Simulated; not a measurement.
# Fe2Ti2O6, PBE +U: a self-consistent calculation at fixed positions

Program: an electronic-structure code (development build), plane waves with its own PAW datasets. The cell matches entry 9000908 of the Crystallography Open Database, at 1.031 times its volume per atom.

## Input

Lengths are in Å, energies in eV and positions fractional. Keys for the starting density, mixing and convergence are left out.

```yaml
crystal:
  lattice:
    - [2.58526439, 1.49260605, 4.767116]
    - [-2.58526439, 1.49260605, 4.767116]
    - [0.0, -2.98520199, 4.767116]
  atoms:
    - { symbol: Fe, position: [0.3565, 0.3565, 0.3565], spin: 4.0 }
    - { symbol: Fe, position: [0.6435, 0.6435, 0.6435], spin: -4.0 }
    - { symbol: Ti, position: [0.14696, 0.14696, 0.14696], spin: 1.0 }
    - { symbol: Ti, position: [0.85304, 0.85304, 0.85304], spin: -1.0 }
    - { symbol: O, position: [0.56343, 0.95053, 0.22041] }
    - { symbol: O, position: [0.22041, 0.56343, 0.95053] }
    - { symbol: O, position: [0.95053, 0.22041, 0.56343] }
    - { symbol: O, position: [0.43657, 0.04947, 0.77959] }
    - { symbol: O, position: [0.77959, 0.43657, 0.04947] }
    - { symbol: O, position: [0.04947, 0.77959, 0.43657] }
kpoints:
  mp_grid: { grid: [4, 4, 4], shift: [0.5, 0.5, 0.5] }
magnetization:
  spin_polarized: true
scf:
  occupations: { method: cold, width: 0.0552 }
hamiltonian:
  pseudopotentials: { kind: paw }
  xc: pbe
  hubbard:
    projectors: atomic
    sites:
      - { species: Fe, l: d, u_eff: 5.86 }
      - { species: Ti, l: d, u_eff: 1.68 }
      - { species: O, l: p, u_eff: 1.45 }
basis:
  ecutwfc: 420
```

## Result

- Free energy: -17363.1047 eV per cell, -1736.3105 eV per atom (its zero depends on the PAW datasets)
- Energy extrapolated to zero smearing: -17363.1047 eV per cell
- Valence electrons: 92
- k-points at the start of the run: 32 (the crystal's symmetry wasn't imposed)
- Spin: collinear
- Total spin moment of the cell: about 0.0 μB

Electrons near each atom are the smooth valence density's integral over a sphere (radii in Å: Fe 1.40, Ti 1.40, O 0.95). The spheres may overlap, only waves up to 11 Å⁻¹ are summed, and the values aren't ionic charges. The spin moments are the program's own, from other spheres that don't overlap.

| Atom | Electrons | Spin moment, μB |
|---|---|---|
| Fe 1 | 15.20 | 3.48 |
| Fe 2 | 15.20 | -3.48 |
| Ti 3 | 11.76 | -0.01 |
| Ti 4 | 11.76 | 0.01 |
| O 5 | 5.75 | 0.00 |
| O 6 | 5.75 | 0.00 |
| O 7 | 5.75 | 0.00 |
| O 8 | 5.75 | 0.00 |
| O 9 | 5.75 | 0.00 |
| O 10 | 5.75 | 0.00 |

Long-wave Fourier components of the smooth valence density, as its integral over the cell times exp(-iG·r), in electrons:

| h k l | d, Å | Re | Im |
|---|---|---|---|
| 1 1 1 | 4.767 | 3.98 | 0.00 |
| 0 1 0 | 4.273 | -3.27 | 0.00 |
| 1 0 0 | 4.273 | -3.24 | 0.00 |
| 0 0 1 | 4.273 | -3.24 | 0.00 |
| 1 1 0 | 3.795 | -13.5 | 0.00 |
| 0 1 1 | 3.795 | -13.4 | 0.00 |
| 1 0 1 | 3.795 | -13.4 | 0.00 |
| 1 2 1 | 2.794 | -28.7 | 0.00 |
| 2 1 1 | 2.794 | -28.5 | 0.00 |
| 1 1 2 | 2.794 | -28.5 | 0.00 |
| 1 -1 0 | 2.585 | 21.5 | 0.00 |
| 0 1 -1 | 2.585 | 21.6 | 0.00 |
| 1 0 -1 | 2.585 | 21.5 | 0.00 |
| 2 2 1 | 2.410 | 1.73 | 0.00 |

This state isn't known to be the ground state.
